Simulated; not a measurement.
# Hf4Si3Pd4, a composed functional: a self-consistent calculation at fixed positions

Program: an electronic-structure code (development build), plane waves with its own PAW datasets. The cell is a crystal's, with a point defect. It was generated, and needn't be a real material.

## Input

Lengths are in Å, energies in eV and positions fractional. Keys for the starting density, mixing and convergence are left out.

```yaml
crystal:
  lattice:
    - [6.51382, -0.001751, -0.01379]
    - [-0.001032, 3.85612, 0.012812]
    - [-0.015878, 0.02502, 7.505467]
  atoms:
    - { symbol: Hf, position: [0.027003, 0.256107, 0.18852] }
    - { symbol: Hf, position: [0.459291, 0.746029, 0.685633] }
    - { symbol: Hf, position: [0.515499, 0.236712, 0.32363] }
    - { symbol: Hf, position: [0.982509, 0.732447, 0.8304] }
    - { symbol: Si, position: [0.771031, 0.274963, 0.625502] }
    - { symbol: Si, position: [0.290783, 0.27408, 0.875251] }
    - { symbol: Si, position: [0.236244, 0.760355, 0.353622] }
    - { symbol: Pd, position: [0.130248, 0.252997, 0.531175] }
    - { symbol: Pd, position: [0.362538, 0.752812, 0.057413] }
    - { symbol: Pd, position: [0.634922, 0.228442, 0.947526] }
    - { symbol: Pd, position: [0.855672, 0.751975, 0.450532] }
kpoints:
  mp_grid: { grid: [3, 5, 3], shift: [0.5, 0.5, 0.0] }
magnetization:
  spin_polarized: false
scf:
  occupations: { method: gaussian, width: 0.0505 }
  lower_state_search: "off"
hamiltonian:
  pseudopotentials: { kind: paw }
  xc: { exchange: r2scan, correlation: pbe }
basis:
  ecutwfc: 500
```

## Result

- Free energy: -92788.5195 eV per cell, -8435.3200 eV per atom (its zero depends on the PAW datasets)
- Energy extrapolated to zero smearing: -92788.5156 eV per cell
- Valence electrons: 188
- k-points at the start of the run: 23
- Spin: not polarised

Electrons near each atom are the smooth valence density's integral over a sphere (radii in Å: Hf 1.40, Si 1.40, Pd 1.40). The spheres may overlap, only waves up to 11 Å⁻¹ are summed, and the values aren't ionic charges.

| Atom | Electrons |
|---|---|
| Hf 1 | 23.92 |
| Hf 2 | 24.00 |
| Hf 3 | 23.89 |
| Hf 4 | 23.84 |
| Si 5 | 3.89 |
| Si 6 | 4.06 |
| Si 7 | 4.07 |
| Pd 8 | 17.72 |
| Pd 9 | 17.71 |
| Pd 10 | 17.51 |
| Pd 11 | 17.64 |

Long-wave Fourier components of the smooth valence density, as its integral over the cell times exp(-iG·r), in electrons:

| h k l | d, Å | Re | Im |
|---|---|---|---|
| 0 0 1 | 7.505 | -2.34 | -0.94 |
| 1 0 0 | 6.514 | 0.01 | -7.28 |
| 1 0 -1 | 4.930 | 0.72 | 0.44 |
| 1 0 1 | 4.909 | -4.35 | -3.43 |
| 0 1 0 | 3.856 | -0.28 | -1.74 |
| 0 0 2 | 3.753 | -6.22 | 8.30 |
| 0 1 1 | 3.439 | -49.3 | -0.79 |
| 0 1 -1 | 3.421 | 49.3 | 5.37 |
| 1 -1 0 | 3.319 | -7.62 | 1.54 |
| 1 1 0 | 3.317 | -2.62 | 1.37 |
| 1 0 -2 | 3.258 | 27.5 | 1.37 |
| 2 0 0 | 3.257 | 57.6 | 3.64 |
| 1 0 2 | 3.246 | -23.5 | 5.84 |
| 1 -1 -1 | 3.044 | -30.1 | 2.17 |

This state isn't known to be the ground state.
